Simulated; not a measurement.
# YBaFe2O5, PBE: a self-consistent calculation at fixed positions

Program: an electronic-structure code (development build), plane waves with its own PAW datasets. The cell is strained, with displaced atoms. It was generated, and needn't be a real material.

## Input

Lengths are in Å, energies in eV and positions fractional. Keys for the starting density, mixing and convergence are left out.

```yaml
crystal:
  lattice:
    - [3.949225, 0.062863, -0.057101]
    - [0.062629, 3.89493, 0.0511]
    - [-0.109912, 0.098728, 7.554799]
  atoms:
    - { symbol: "Y", position: [0.986973, 0.994522, 0.496117] }
    - { symbol: Ba, position: [0.962116, 0.986251, 0.98633] }
    - { symbol: Fe, position: [0.497667, 0.477675, 0.265389] }
    - { symbol: Fe, position: [0.483953, 0.522266, 0.753341] }
    - { symbol: O, position: [0.495639, 0.466623, 0.996825] }
    - { symbol: O, position: [0.476989, 0.018152, 0.320422] }
    - { symbol: O, position: [0.475115, 0.968944, 0.695918] }
    - { symbol: O, position: [0.001107, 0.499364, 0.318906] }
    - { symbol: O, position: [0.025229, 0.49312, 0.673832] }
kpoints:
  mp_grid: { grid: [5, 5, 3], shift: [0.5, 0.5, 0.0] }
magnetization:
  spin_polarized: false
scf:
  occupations: { method: fermi_dirac, width: 0.0892 }
  lower_state_search: "off"
hamiltonian:
  pseudopotentials: { kind: paw }
  xc: pbe
basis:
  ecutwfc: 420
```

## Result

- Free energy: -21601.3039 eV per cell, -2400.1449 eV per atom (its zero depends on the PAW datasets)
- Energy extrapolated to zero smearing: -21601.1501 eV per cell
- Valence electrons: 83
- k-points at the start of the run: 38
- Spin: not polarised

Electrons near each atom are the smooth valence density's integral over a sphere (radii in Å: Y 1.40, Ba 1.40, Fe 1.40, O 0.95). The spheres may overlap, only waves up to 11 Å⁻¹ are summed, and the values aren't ionic charges.

| Atom | Electrons |
|---|---|
| Y 1 | 8.92 |
| Ba 2 | 7.42 |
| Fe 3 | 16.15 |
| Fe 4 | 16.57 |
| O 5 | 5.67 |
| O 6 | 5.69 |
| O 7 | 5.70 |
| O 8 | 5.67 |
| O 9 | 5.66 |

Long-wave Fourier components of the smooth valence density, as the integral over the cell of the density times exp(-iG·r), in electrons:

| h k l | d, Å | Re | Im |
|---|---|---|---|
| 0 0 1 | 7.550 | -6.17 | 0.75 |
| 1 0 0 | 3.946 | -18.9 | -2.24 |
| 0 1 0 | 3.892 | -18.7 | -0.23 |
| 0 0 2 | 3.775 | -22.0 | 4.80 |
| 1 0 -1 | 3.541 | -8.22 | 1.53 |
| 0 1 1 | 3.498 | -9.69 | -0.28 |
| 1 0 1 | 3.456 | -4.74 | 1.10 |
| 0 1 -1 | 3.422 | -0.41 | -0.94 |
| 1 1 0 | 2.817 | 16.7 | 2.70 |
| 1 0 -2 | 2.769 | 26.0 | 6.32 |
| 0 1 2 | 2.747 | 24.8 | -1.79 |
| 1 -1 0 | 2.727 | 16.0 | 1.06 |
| 1 0 2 | 2.688 | 24.3 | 0.61 |
| 0 1 -2 | 2.674 | 22.4 | 0.37 |

This state isn't known to be the ground state. Spin polarisation was switched off, and a magnetic state may lie much lower.
